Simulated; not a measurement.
# Nb2H4, a composed functional: a self-consistent calculation at fixed positions

Program: an electronic-structure code (development build), plane waves with its own PAW datasets. The cell is strained, with displaced atoms. It was generated, and needn't be a real material.

## Input

Lengths are in Å, energies in eV and positions fractional. Keys for the starting density, mixing and convergence are left out.

```yaml
crystal:
  lattice:
    - [-2.217235, 4.481627, 2.248721]
    - [2.32437, 0.06489, 2.226077]
    - [2.37929, 2.316856, 0.00997]
  atoms:
    - { symbol: Nb, position: [0.973705, 0.998221, 0.092938] }
    - { symbol: Nb, position: [0.498062, 0.543808, 0.983222] }
    - { symbol: H, position: [0.149265, 0.421631, 0.188052] }
    - { symbol: H, position: [0.598897, 0.952755, 0.195735] }
    - { symbol: H, position: [0.334712, 0.079842, 0.825339] }
    - { symbol: H, position: [0.874657, 0.625626, 0.721478] }
kpoints:
  mp_grid: { grid: [4, 7, 7], shift: [0.5, 0.5, 0.5] }
magnetization:
  spin_polarized: false
scf:
  occupations: { method: fermi_dirac }
  lower_state_search: "off"
hamiltonian:
  pseudopotentials: { kind: paw }
  xc:
    exchange: { pbe: { weight: 1.0, kappa: 0.519, mu: 0.1564 } }
    correlation: pbe
basis:
  ecutwfc: 420
```

## Result

- Free energy: -9076.6689 eV per cell, -1512.7782 eV per atom (its zero depends on the PAW datasets)
- Energy extrapolated to zero smearing: -9076.6324 eV per cell
- Valence electrons: 30
- k-points at the start of the run: 98
- Spin: not polarised

Electrons near each atom are the smooth valence density's integral over a sphere (radii in Å: Nb 1.40, H 0.66). The spheres may overlap, only waves up to 11 Å⁻¹ are summed, and the values aren't ionic charges.

| Atom | Electrons |
|---|---|
| Nb 1 | 11.63 |
| Nb 2 | 11.62 |
| H 3 | 0.75 |
| H 4 | 0.77 |
| H 5 | 0.74 |
| H 6 | 0.81 |

Long-wave Fourier components of the smooth valence density, as its integral over the cell times exp(-iG·r), in electrons:

| h k l | d, Å | Re | Im |
|---|---|---|---|
| 1 0 0 | 5.179 | -0.16 | 1.25 |
| 0 1 1 | 2.823 | -0.90 | -2.67 |
| 1 0 1 | 2.757 | -0.85 | -3.38 |
| 0 1 0 | 2.681 | 0.38 | 1.71 |
| 1 1 1 | 2.670 | 11.4 | -3.28 |
| 0 0 1 | 2.654 | 11.2 | -2.60 |
| 2 0 0 | 2.590 | 10.6 | 1.94 |
| 1 -1 0 | 2.572 | 10.4 | 2.30 |
| 1 -1 -1 | 2.323 | 6.27 | 3.97 |
| 2 0 1 | 2.261 | 7.14 | -1.05 |
| 1 1 0 | 2.227 | 6.89 | -0.26 |
| 1 0 -1 | 2.099 | -1.21 | 2.53 |
| 2 1 1 | 2.087 | 0.04 | -0.54 |
| 2 -1 0 | 2.051 | 0.30 | -0.13 |

This state isn't known to be the ground state.
